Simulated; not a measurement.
# Cs2H6B6, PBE: a self-consistent calculation at fixed positions

Program: an electronic-structure code (development build), plane waves with its own PAW datasets. The cell is disordered. It was generated, and needn't be a real material.

## Input

Lengths are in Å, energies in eV and positions fractional. Keys for the starting density, mixing and convergence are left out.

```yaml
crystal:
  lattice:
    - [6.762049, 0.981598, 0.175698]
    - [-0.194103, 5.574068, 0.997284]
    - [-1.284143, 0.696084, 6.674777]
  atoms:
    - { symbol: Cs, position: [0.453282, 0.103289, 0.581081] }
    - { symbol: Cs, position: [0.932243, 0.525796, 0.648323] }
    - { symbol: H, position: [0.512171, 0.556691, 0.695289] }
    - { symbol: H, position: [0.751359, 0.008546, 0.345892] }
    - { symbol: H, position: [0.714419, 0.348293, 0.275845] }
    - { symbol: H, position: [0.026506, 0.992183, 0.164593] }
    - { symbol: H, position: [0.440784, 0.620892, 0.868061] }
    - { symbol: H, position: [0.553998, 0.326055, 0.911099] }
    - { symbol: B, position: [0.056476, 0.398463, 0.150324] }
    - { symbol: B, position: [0.331658, 0.374188, 0.023672] }
    - { symbol: B, position: [0.257329, 0.842777, 0.104173] }
    - { symbol: B, position: [0.762556, 0.787567, 0.011997] }
    - { symbol: B, position: [0.309287, 0.674435, 0.429757] }
    - { symbol: B, position: [0.986625, 0.100846, 0.393017] }
kpoints:
  mp_grid: { grid: [3, 4, 3], shift: [0.5, 0.5, 0.0] }
magnetization:
  spin_polarized: false
scf:
  occupations: { method: fermi_dirac }
  lower_state_search: "off"
hamiltonian:
  pseudopotentials: { kind: paw }
  xc: pbe
basis:
  ecutwfc: 420
```

## Result

- Free energy: -12347.2116 eV per cell, -881.9437 eV per atom (its zero depends on the PAW datasets)
- Energy extrapolated to zero smearing: -12347.1126 eV per cell
- Valence electrons: 42
- k-points at the start of the run: 18
- Spin: not polarised

Electrons near each atom are the smooth valence density's integral over a sphere (radii in Å: Cs 1.40, H 0.66, B 1.15). The spheres may overlap, only waves up to 11 Å⁻¹ are summed, and the values aren't ionic charges.

| Atom | Electrons |
|---|---|
| Cs 1 | 6.71 |
| Cs 2 | 6.70 |
| H 3 | 0.54 |
| H 4 | 0.53 |
| H 5 | 0.48 |
| H 6 | 0.51 |
| H 7 | 0.51 |
| H 8 | 0.51 |
| B 9 | 2.10 |
| B 10 | 2.08 |
| B 11 | 2.03 |
| B 12 | 1.88 |
| B 13 | 2.10 |
| B 14 | 2.16 |

Long-wave Fourier components of the smooth valence density, as its integral over the cell times exp(-iG·r), in electrons:

| h k l | d, Å | Re | Im |
|---|---|---|---|
| 1 0 0 | 6.674 | 0.55 | -2.70 |
| 0 0 1 | 6.448 | -5.03 | 1.65 |
| 0 1 0 | 5.371 | -2.62 | -1.51 |
| 1 0 -1 | 5.139 | 2.93 | 2.48 |
| 0 1 1 | 4.915 | -2.71 | -1.67 |
| 1 1 0 | 4.557 | -5.37 | 0.69 |
| 1 0 1 | 4.258 | -1.77 | -3.89 |
| 1 1 1 | 3.968 | 1.90 | -5.65 |
| 1 -1 -1 | 3.948 | 1.09 | 5.31 |
| 1 -1 0 | 3.890 | -4.09 | -2.22 |
| 0 1 -1 | 3.626 | -1.74 | 5.40 |
| 1 1 -1 | 3.516 | 2.59 | 6.47 |
| 2 0 0 | 3.337 | 4.52 | 5.91 |
| 0 0 2 | 3.224 | 3.21 | -5.85 |

This state isn't known to be the ground state.
